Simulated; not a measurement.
# In2LuSi2, a composed functional: a self-consistent calculation at fixed positions

Program: an electronic-structure code (development build), plane waves with its own PAW datasets. The cell is a known structure type with other elements put in, then strained and with its atoms displaced. It was generated, and needn't be a real material.

## Input

Lengths are in Å, energies in eV and positions fractional. Keys for the starting density, mixing and convergence are left out.

```yaml
crystal:
  lattice:
    - [4.413191, 0.007993, -0.031806]
    - [-2.199673, 3.84137, -0.008296]
    - [-0.050577, -0.044433, 6.977325]
  atoms:
    - { symbol: In, position: [0.249686, 0.599724, 0.599259] }
    - { symbol: In, position: [0.645859, 0.317995, 0.395613] }
    - { symbol: Lu, position: [0.977426, 0.96811, 0.963922] }
    - { symbol: Si, position: [0.303636, 0.741363, 0.303836] }
    - { symbol: Si, position: [0.591831, 0.256714, 0.747342] }
kpoints:
  mp_grid: { grid: [5, 5, 3], shift: [0.5, 0.0, 0.5] }
magnetization:
  spin_polarized: false
scf:
  occupations: { method: fermi_dirac }
  lower_state_search: "off"
hamiltonian:
  pseudopotentials: { kind: paw }
  xc: { exchange: r2scan, correlation: pbesol }
basis:
  ecutwfc: 500
```

## Result

- Free energy: -27276.8454 eV per cell, -5455.3691 eV per atom (its zero depends on the PAW datasets)
- Energy extrapolated to zero smearing: -27276.8093 eV per cell
- Valence electrons: 59
- k-points at the start of the run: 38
- Spin: not polarised

Electrons near each atom are the smooth valence density's integral over a sphere (radii in Å: In 1.40, Lu 1.40, Si 1.40). The spheres may overlap, only waves up to 11 Å⁻¹ are summed, and the values aren't ionic charges.

| Atom | Electrons |
|---|---|
| In 1 | 11.86 |
| In 2 | 11.81 |
| Lu 3 | 22.66 |
| Si 4 | 3.83 |
| Si 5 | 3.50 |

Long-wave Fourier components of the smooth valence density, as its integral over the cell times exp(-iG·r), in electrons:

| h k l | d, Å | Re | Im |
|---|---|---|---|
| 0 0 1 | 6.976 | 2.66 | 5.04 |
| 0 1 0 | 3.845 | 7.62 | 0.94 |
| 1 0 0 | 3.833 | 11.3 | 0.06 |
| 1 -1 0 | 3.822 | 6.90 | -2.78 |
| 0 0 2 | 3.488 | 18.6 | 9.34 |
| 1 0 -1 | 3.386 | 15.7 | -1.90 |
| 0 1 -1 | 3.386 | 30.9 | 2.84 |
| 1 -1 -1 | 3.361 | 31.5 | -5.06 |
| 0 1 1 | 3.350 | 20.1 | 7.30 |
| 1 -1 1 | 3.343 | 18.8 | 3.30 |
| 1 0 1 | 3.333 | 27.7 | 10.8 |
| 1 0 -2 | 2.604 | 25.4 | -1.41 |
| 0 1 -2 | 2.600 | 3.73 | -6.51 |
| 1 -1 -2 | 2.584 | 1.86 | -7.39 |

This state isn't known to be the ground state.
